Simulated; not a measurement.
# Cu4S2O10, a composed functional: a self-consistent calculation at fixed positions

Program: an electronic-structure code (development build), plane waves with its own PAW datasets. The cell matches entry 9009694 of the Crystallography Open Database, at 1.021 times its volume per atom.

## Input

Lengths are in Å, energies in eV and positions fractional. Keys for the starting density, mixing and convergence are left out.

```yaml
crystal:
  lattice:
    - [4.71783116, 3.18164088, 0.0]
    - [4.71783116, -3.18164088, 0.0]
    - [4.11505648, 0.0, -6.49932851]
  atoms:
    - { symbol: Cu, position: [0.5, 0.0, 0.0] }
    - { symbol: Cu, position: [0.0, 0.5, 0.0] }
    - { symbol: Cu, position: [0.0721, 0.0721, 0.7818] }
    - { symbol: Cu, position: [0.9279, 0.9279, 0.2182] }
    - { symbol: S, position: [0.6024, 0.6024, 0.6843] }
    - { symbol: S, position: [0.3976, 0.3976, 0.3157] }
    - { symbol: O, position: [0.7038, 0.7038, 0.7768] }
    - { symbol: O, position: [0.2962, 0.2962, 0.2232] }
    - { symbol: O, position: [0.2947, 0.2947, 0.5407] }
    - { symbol: O, position: [0.7053, 0.7053, 0.4593] }
    - { symbol: O, position: [0.1514, 0.1514, 0.9783] }
    - { symbol: O, position: [0.8486, 0.8486, 0.0217] }
    - { symbol: O, position: [0.6822, 0.301, 0.7502] }
    - { symbol: O, position: [0.699, 0.3178, 0.2498] }
    - { symbol: O, position: [0.3178, 0.699, 0.2498] }
    - { symbol: O, position: [0.301, 0.6822, 0.7502] }
kpoints:
  mp_grid: { grid: [4, 4, 3], shift: [0.5, 0.5, 0.5] }
magnetization:
  spin_polarized: false
scf:
  occupations: { method: fermi_dirac, width: 0.0946 }
  lower_state_search: "off"
hamiltonian:
  pseudopotentials: { kind: paw }
  xc: { exchange: pbe, correlation: pbe }
basis:
  ecutwfc: 420
```

## Result

- Free energy: -33968.6017 eV per cell, -2123.0376 eV per atom (its zero depends on the PAW datasets)
- Energy extrapolated to zero smearing: -33968.4764 eV per cell
- Valence electrons: 148
- k-points at the start of the run: 16
- Spin: not polarised

Electrons near each atom are the smooth valence density's integral over a sphere (radii in Å: Cu 1.40, S 1.32, O 0.95). The spheres may overlap, only waves up to 11 Å⁻¹ are summed, and the values aren't ionic charges.

| Atom | Electrons |
|---|---|
| Cu 1 | 18.84 |
| Cu 2 | 18.84 |
| Cu 3 | 18.85 |
| Cu 4 | 18.85 |
| S 5 | 10.07 |
| S 6 | 10.07 |
| O 7 | 5.92 |
| O 8 | 5.92 |
| O 9 | 5.98 |
| O 10 | 5.98 |
| O 11 | 5.67 |
| O 12 | 5.67 |
| O 13 | 5.92 |
| O 14 | 5.92 |
| O 15 | 5.92 |
| O 16 | 5.92 |

Long-wave Fourier components of the smooth valence density, as its integral over the cell times exp(-iG·r), in electrons:

| h k l | d, Å | Re | Im |
|---|---|---|---|
| 0 0 1 | 6.499 | 40.6 | 0.00 |
| 0 1 0 | 4.973 | 16.2 | 0.00 |
| 1 0 0 | 4.973 | 16.2 | 0.00 |
| 0 1 1 | 4.797 | 21.1 | 0.00 |
| 1 0 1 | 4.797 | 21.1 | 0.00 |
| 1 1 1 | 4.698 | 9.66 | 0.00 |
| 1 1 0 | 3.986 | -10.6 | 0.00 |
| 1 1 2 | 3.651 | -59.6 | 0.00 |
| 0 1 -1 | 3.435 | 10.2 | 0.00 |
| 1 0 -1 | 3.435 | 10.2 | 0.00 |
| 0 1 2 | 3.265 | -7.63 | 0.00 |
| 1 0 2 | 3.265 | -7.63 | 0.00 |
| 0 0 2 | 3.250 | -11.4 | 0.00 |
| 1 -1 0 | 3.182 | 19.1 | 0.00 |

This state isn't known to be the ground state.
